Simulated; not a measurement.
# YSi2Au2, r2SCAN with spin-orbit coupling: a self-consistent calculation at fixed positions

Program: an electronic-structure code (development build), plane waves with its own PAW datasets. The cell is a known structure type with other elements put in, then strained and with its atoms displaced. It was generated, and needn't be a real material.

## Input

Lengths are in Å, energies in eV and positions fractional. Keys for the starting density, mixing and convergence are left out.

```yaml
crystal:
  lattice:
    - [-0.072621, 4.205165, 0.12993]
    - [4.20409, -0.072621, -0.028538]
    - [2.099918, 1.910639, -4.921931]
  atoms:
    - { symbol: "Y", position: [0.02101, 0.990461, 0.016257] }
    - { symbol: Si, position: [0.381902, 0.393666, 0.219478] }
    - { symbol: Si, position: [0.61133, 0.639202, 0.781759] }
    - { symbol: Au, position: [0.772083, 0.26353, 0.493475] }
    - { symbol: Au, position: [0.254175, 0.712668, 0.508946] }
kpoints:
  mp_grid: { grid: [5, 5, 4], shift: [0.5, 0.0, 0.0] }
magnetization:
  noncollinear: true
  spin_orbit: true
scf:
  occupations: { method: fermi_dirac, width: 0.054 }
hamiltonian:
  pseudopotentials: { kind: paw_fr }
  xc: r2scan
basis:
  ecutwfc: 500
```

## Result

- Free energy: -31412.5943 eV per cell, -6282.5189 eV per atom (its zero depends on the PAW datasets)
- Energy extrapolated to zero smearing: -31412.5881 eV per cell
- Valence electrons: 57
- k-points at the start of the run: 51
- Spin: spinor wavefunctions, with every site's spin moment under 0.01 μB

Electrons near each atom are the smooth valence density's integral over a sphere (radii in Å: Y 1.40, Si 1.40, Au 1.40). The spheres may overlap, only waves up to 11 Å⁻¹ are summed, and the values aren't ionic charges.

| Atom | Electrons |
|---|---|
| Y 1 | 8.84 |
| Si 2 | 3.85 |
| Si 3 | 3.82 |
| Au 4 | 18.17 |
| Au 5 | 18.18 |

Long-wave Fourier components of the smooth valence density, as its integral over the cell times exp(-iG·r), in electrons:

| h k l | d, Å | Re | Im |
|---|---|---|---|
| 0 0 1 | 4.965 | -22.4 | -0.59 |
| 1 0 0 | 3.955 | 5.42 | -1.11 |
| 0 1 1 | 3.887 | 6.72 | 0.26 |
| 0 1 0 | 3.853 | -0.46 | 0.35 |
| 1 0 1 | 3.783 | 3.27 | -1.58 |
| 1 -1 0 | 3.021 | -15.8 | 2.99 |
| 1 1 1 | 2.921 | -15.7 | -0.71 |
| 1 0 -1 | 2.681 | 3.00 | 0.04 |
| 1 -1 -1 | 2.644 | 25.3 | -3.45 |
| 0 1 2 | 2.616 | 3.49 | -0.75 |
| 0 1 -1 | 2.585 | 8.98 | 0.99 |
| 1 1 0 | 2.556 | 23.8 | -0.46 |
| 1 0 2 | 2.524 | 3.45 | -1.28 |
| 1 -1 1 | 2.522 | 23.2 | -4.37 |

This state isn't known to be the ground state.
